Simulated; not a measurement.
# B6Cr2Rb, BLYP: a self-consistent calculation at fixed positions

Program: an electronic-structure code (development build), plane waves with its own PAW datasets. The cell is a known structure type with other elements put in, then strained and with its atoms displaced. It was generated, and needn't be a real material.

## Input

Lengths are in Å, energies in eV and positions fractional. Keys for the starting density, mixing and convergence are left out.

```yaml
crystal:
  lattice:
    - [-1.633487, 3.62695, 4.321791]
    - [3.334866, -0.066453, 0.078]
    - [1.494795, 3.618614, -4.367589]
  atoms:
    - { symbol: B, position: [0.503027, 0.310942, 0.923306] }
    - { symbol: B, position: [0.063855, 0.287449, 0.472171] }
    - { symbol: B, position: [0.427397, 0.720707, 0.046781] }
    - { symbol: B, position: [0.966101, 0.702663, 0.528424] }
    - { symbol: Cr, position: [0.371604, 0.854331, 0.633969] }
    - { symbol: Cr, position: [0.658804, 0.150056, 0.350692] }
    - { symbol: Rb, position: [0.973465, 0.990934, 0.997545] }
    - { symbol: B, position: [0.641262, 0.478703, 0.613515] }
    - { symbol: B, position: [0.367448, 0.426779, 0.37565] }
kpoints:
  mp_grid: { grid: [3, 6, 3], shift: [0.0, 0.0, 0.0] }
magnetization:
  spin_polarized: false
scf:
  occupations: { method: fermi_dirac, width: 0.12 }
  lower_state_search: "off"
hamiltonian:
  pseudopotentials: { kind: paw }
  xc: blyp
basis:
  ecutwfc: 420
```

## Result

- Free energy: -10984.5598 eV per cell, -1220.5066 eV per atom (its zero depends on the PAW datasets)
- Energy extrapolated to zero smearing: -10984.4244 eV per cell
- Valence electrons: 55
- k-points at the start of the run: 28
- Spin: not polarised

Electrons near each atom are the smooth valence density's integral over a sphere (radii in Å: B 1.15, Cr 1.40, Rb 1.40). The spheres may overlap, only waves up to 11 Å⁻¹ are summed, and the values aren't ionic charges.

| Atom | Electrons |
|---|---|
| B 1 | 2.78 |
| B 2 | 2.97 |
| B 3 | 2.75 |
| B 4 | 2.93 |
| Cr 5 | 13.76 |
| Cr 6 | 13.60 |
| Rb 7 | 7.61 |
| B 8 | 2.97 |
| B 9 | 3.00 |

Long-wave Fourier components of the smooth valence density, as its integral over the cell times exp(-iG·r), in electrons:

| h k l | d, Å | Re | Im |
|---|---|---|---|
| 0 0 1 | 5.613 | -12.3 | -0.33 |
| 1 0 0 | 5.550 | -11.4 | 1.23 |
| 1 0 -1 | 4.380 | -1.83 | 1.29 |
| 1 0 1 | 3.620 | 19.1 | -0.81 |
| 0 1 0 | 3.162 | 11.6 | -0.74 |
| 1 -1 0 | 3.071 | -12.4 | 1.33 |
| 1 -1 -1 | 3.066 | 12.4 | -0.30 |
| 0 1 1 | 2.982 | -12.4 | 0.27 |
| 0 0 2 | 2.807 | 4.41 | 0.14 |
| 2 0 0 | 2.775 | 3.07 | 2.52 |
| 1 0 -2 | 2.719 | 17.5 | -2.48 |
| 2 0 -1 | 2.697 | 17.0 | -1.64 |
| 0 1 -1 | 2.573 | 8.83 | 0.63 |
| 1 1 0 | 2.509 | 8.19 | 0.73 |

This state isn't known to be the ground state.
